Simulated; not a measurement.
# C8H4N2, RPBE: a self-consistent calculation at fixed positions

Program: an electronic-structure code (development build), plane waves with its own PAW datasets. The cell comes from a database entry, at a slightly scaled volume.

## Input

Lengths are in Å, energies in eV and positions fractional. Keys for the starting density, mixing and convergence are left out.

```yaml
crystal:
  lattice:
    - [3.808739, 0.0, 0.0]
    - [-0.883132, 6.437021, 0.0]
    - [-0.355832, -3.090357, 6.629805]
  atoms:
    - { symbol: C, position: [0.37603, 0.40464, 0.29675] }
    - { symbol: C, position: [0.62397, 0.59536, 0.70325] }
    - { symbol: C, position: [0.2432, 0.30379, 0.085] }
    - { symbol: C, position: [0.7568, 0.69621, 0.915] }
    - { symbol: C, position: [0.3633, 0.63619, 0.41462] }
    - { symbol: C, position: [0.6367, 0.36381, 0.58538] }
    - { symbol: H, position: [0.25833, 0.738581, 0.347921] }
    - { symbol: H, position: [0.74167, 0.261419, 0.652079] }
    - { symbol: C, position: [0.48809, 0.732, 0.61904] }
    - { symbol: C, position: [0.51191, 0.268, 0.38096] }
    - { symbol: H, position: [0.480669, 0.909687, 0.71223] }
    - { symbol: H, position: [0.519331, 0.090313, 0.28777] }
    - { symbol: "N", position: [0.1351, 0.22131, 0.9152] }
    - { symbol: "N", position: [0.8649, 0.77869, 0.0848] }
kpoints:
  mp_grid: { grid: [5, 3, 3], shift: [0.5, 0.0, 0.5] }
magnetization:
  spin_polarized: false
scf:
  occupations: { method: methfessel_paxton, width: 0.1773 }
  lower_state_search: "off"
hamiltonian:
  pseudopotentials: { kind: paw }
  xc: rpbe
basis:
  ecutwfc: 420
```

## Result

- Free energy: -2851.3324 eV per cell, -203.6666 eV per atom (its zero depends on the PAW datasets)
- Energy extrapolated to zero smearing: -2851.3324 eV per cell
- Valence electrons: 46
- k-points at the start of the run: 23
- Spin: not polarised

Electrons near each atom are the smooth valence density's integral over a sphere (radii in Å: C 1.06, H 0.66, N 1.02). The spheres may overlap, only waves up to 11 Å⁻¹ are summed, and the values aren't ionic charges.

| Atom | Electrons |
|---|---|
| C 1 | 4.77 |
| C 2 | 4.77 |
| C 3 | 4.92 |
| C 4 | 4.92 |
| C 5 | 4.69 |
| C 6 | 4.69 |
| H 7 | 0.89 |
| H 8 | 0.89 |
| C 9 | 4.69 |
| C 10 | 4.69 |
| H 11 | 0.89 |
| H 12 | 0.89 |
| N 13 | 5.27 |
| N 14 | 5.27 |

Long-wave Fourier components of the smooth valence density, as its integral over the cell times exp(-iG·r), in electrons:

| h k l | d, Å | Re | Im |
|---|---|---|---|
| 0 0 1 | 6.630 | -0.81 | 0.00 |
| 0 1 0 | 5.834 | -10.2 | 0.00 |
| 0 1 -1 | 5.746 | 9.06 | 0.00 |
| 1 0 0 | 3.748 | -9.23 | 0.00 |
| 0 1 1 | 3.677 | 1.63 | 0.00 |
| 0 1 -2 | 3.611 | -4.15 | 0.00 |
| 1 0 -1 | 3.438 | 18.6 | 0.00 |
| 1 -1 0 | 3.432 | 13.0 | 0.00 |
| 0 0 2 | 3.315 | 2.85 | 0.00 |
| 1 -1 1 | 3.242 | 7.80 | 0.00 |
| 0 2 -1 | 3.218 | -8.67 | 0.00 |
| 1 0 1 | 3.112 | 6.38 | 0.00 |
| 1 1 -1 | 3.046 | -24.6 | 0.00 |
| 1 1 0 | 2.933 | -1.65 | 0.00 |

This state isn't known to be the ground state.
